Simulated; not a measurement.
# Na4O4Pt2, r2SCAN: a self-consistent calculation at fixed positions

Program: an electronic-structure code (development build), plane waves with its own PAW datasets. The cell is strained, with displaced atoms. It was generated, and needn't be a real material.

## Input

Lengths are in Å, energies in eV and positions fractional. Keys for the starting density, mixing and convergence are left out.

```yaml
crystal:
  lattice:
    - [-2.343764, 1.5801, 4.730229]
    - [4.539867, -0.047976, -0.055005]
    - [-0.065272, 6.27099, -0.015139]
  atoms:
    - { symbol: Na, position: [0.619846, 0.28847, 0.838843] }
    - { symbol: Na, position: [0.646247, 0.304628, 0.318596] }
    - { symbol: Na, position: [0.344636, 0.655351, 0.640603] }
    - { symbol: Na, position: [0.332835, 0.63949, 0.181603] }
    - { symbol: O, position: [0.725502, 0.857433, 0.300874] }
    - { symbol: O, position: [0.710028, 0.812378, 0.816791] }
    - { symbol: O, position: [0.29181, 0.162076, 0.16125] }
    - { symbol: O, position: [0.280673, 0.155292, 0.663787] }
    - { symbol: Pt, position: [0.979456, 0.969247, 0.012575] }
    - { symbol: Pt, position: [0.987528, 0.016974, 0.523851] }
kpoints:
  mp_grid: { grid: [4, 5, 3], shift: [0.0, 0.0, 0.0] }
magnetization:
  spin_polarized: false
scf:
  occupations: { method: fermi_dirac, width: 0.0271 }
  lower_state_search: "off"
hamiltonian:
  pseudopotentials: { kind: paw }
  xc: r2scan
basis:
  ecutwfc: 500
```

## Result

- Free energy: -33303.0695 eV per cell, -3330.3070 eV per atom (its zero depends on the PAW datasets)
- Energy extrapolated to zero smearing: -33303.0695 eV per cell
- Valence electrons: 96
- k-points at the start of the run: 31
- Spin: not polarised

Electrons near each atom are the smooth valence density's integral over a sphere (radii in Å: Na 1.40, O 0.95, Pt 1.40). The spheres may overlap, only waves up to 11 Å⁻¹ are summed, and the values aren't ionic charges.

| Atom | Electrons |
|---|---|
| Na 1 | 8.57 |
| Na 2 | 8.51 |
| Na 3 | 8.51 |
| Na 4 | 8.56 |
| O 5 | 5.79 |
| O 6 | 5.73 |
| O 7 | 5.68 |
| O 8 | 5.74 |
| Pt 9 | 17.38 |
| Pt 10 | 17.30 |

Long-wave Fourier components of the smooth valence density, as the integral over the cell of the density times exp(-iG·r), in electrons:

| h k l | d, Å | Re | Im |
|---|---|---|---|
| 0 0 1 | 5.958 | -0.10 | -0.66 |
| 1 0 0 | 4.705 | 5.46 | 1.32 |
| 1 0 1 | 4.423 | -0.01 | 3.08 |
| 1 -1 0 | 4.127 | 28.7 | 2.21 |
| 0 1 0 | 4.049 | 24.1 | -1.16 |
| 1 -1 1 | 3.655 | 2.37 | -3.24 |
| 0 1 1 | 3.559 | 0.43 | 3.51 |
| 1 0 -1 | 3.235 | -0.60 | 1.88 |
| 1 -1 -1 | 3.180 | 0.14 | -7.02 |
| 0 1 -1 | 3.172 | 0.36 | 0.17 |
| 0 0 2 | 2.979 | -2.46 | -7.40 |
| 1 0 2 | 2.970 | -0.25 | -6.42 |
| 2 -1 1 | 2.666 | -2.06 | -0.60 |
| 2 -1 0 | 2.610 | 29.3 | 3.68 |

This state isn't known to be the ground state.
